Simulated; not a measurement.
# P2K4Be, PBE: a self-consistent calculation at fixed positions

Program: an electronic-structure code (development build), plane waves with its own PAW datasets. The cell matches entry 8104383 of the Crystallography Open Database, at 0.984 times its volume per atom.

## Input

Lengths are in Å, energies in eV and positions fractional. Keys for the starting density, mixing and convergence are left out.

```yaml
crystal:
  lattice:
    - [5.558464, 0.0, 0.0]
    - [-2.779232, 4.813771, 0.0]
    - [0.0, -3.209177, 8.33305]
  atoms:
    - { symbol: P, position: [0.07885, 0.1577, 0.23655] }
    - { symbol: P, position: [0.92115, 0.8423, 0.76345] }
    - { symbol: K, position: [0.37662, 0.75324, 0.12986] }
    - { symbol: K, position: [0.62338, 0.24676, 0.87014] }
    - { symbol: K, position: [0.20862, 0.41724, 0.62586] }
    - { symbol: K, position: [0.79138, 0.58276, 0.37414] }
    - { symbol: Be, position: [0.0, 0.0, 0.0] }
kpoints:
  mp_grid: { grid: [4, 4, 2], shift: [0.0, 0.5, 0.0] }
magnetization:
  spin_polarized: false
scf:
  occupations: { method: fermi_dirac }
  lower_state_search: "off"
hamiltonian:
  pseudopotentials: { kind: paw }
  xc: pbe
basis:
  ecutwfc: 420
```

## Result

- Free energy: -7758.0203 eV per cell, -1108.2886 eV per atom (its zero depends on the PAW datasets)
- Energy extrapolated to zero smearing: -7758.0201 eV per cell
- Valence electrons: 48
- k-points at the start of the run: 12
- Spin: not polarised

Electrons near each atom are the smooth valence density's integral over a sphere (radii in Å: P 1.39, K 1.40, Be 1.31). The spheres may overlap, only waves up to 11 Å⁻¹ are summed, and the values aren't ionic charges.

| Atom | Electrons |
|---|---|
| P 1 | 4.48 |
| P 2 | 4.48 |
| K 3 | 7.85 |
| K 4 | 7.85 |
| K 5 | 7.84 |
| K 6 | 7.84 |
| Be 7 | 2.23 |

Long-wave Fourier components of the smooth valence density, as its integral over the cell times exp(-iG·r), in electrons:

| h k l | d, Å | Re | Im |
|---|---|---|---|
| 0 0 1 | 8.333 | 2.23 | 0.00 |
| 1 0 0 | 4.727 | 1.45 | 0.00 |
| 1 -1 0 | 4.727 | 1.45 | 0.00 |
| 0 1 -1 | 4.727 | 1.45 | 0.00 |
| 1 0 -1 | 4.492 | -6.31 | 0.00 |
| 1 -1 1 | 4.492 | -6.31 | 0.00 |
| 0 1 0 | 4.492 | -6.31 | 0.00 |
| 0 0 2 | 4.167 | -6.40 | 0.00 |
| 1 0 1 | 3.814 | -7.38 | 0.00 |
| 1 -1 -1 | 3.814 | -7.38 | 0.00 |
| 0 1 -2 | 3.814 | -7.38 | 0.00 |
| 0 1 1 | 3.468 | 16.3 | 0.00 |
| 1 0 -2 | 3.468 | 16.3 | 0.00 |
| 1 -1 2 | 3.468 | 16.3 | 0.00 |

This state isn't known to be the ground state.
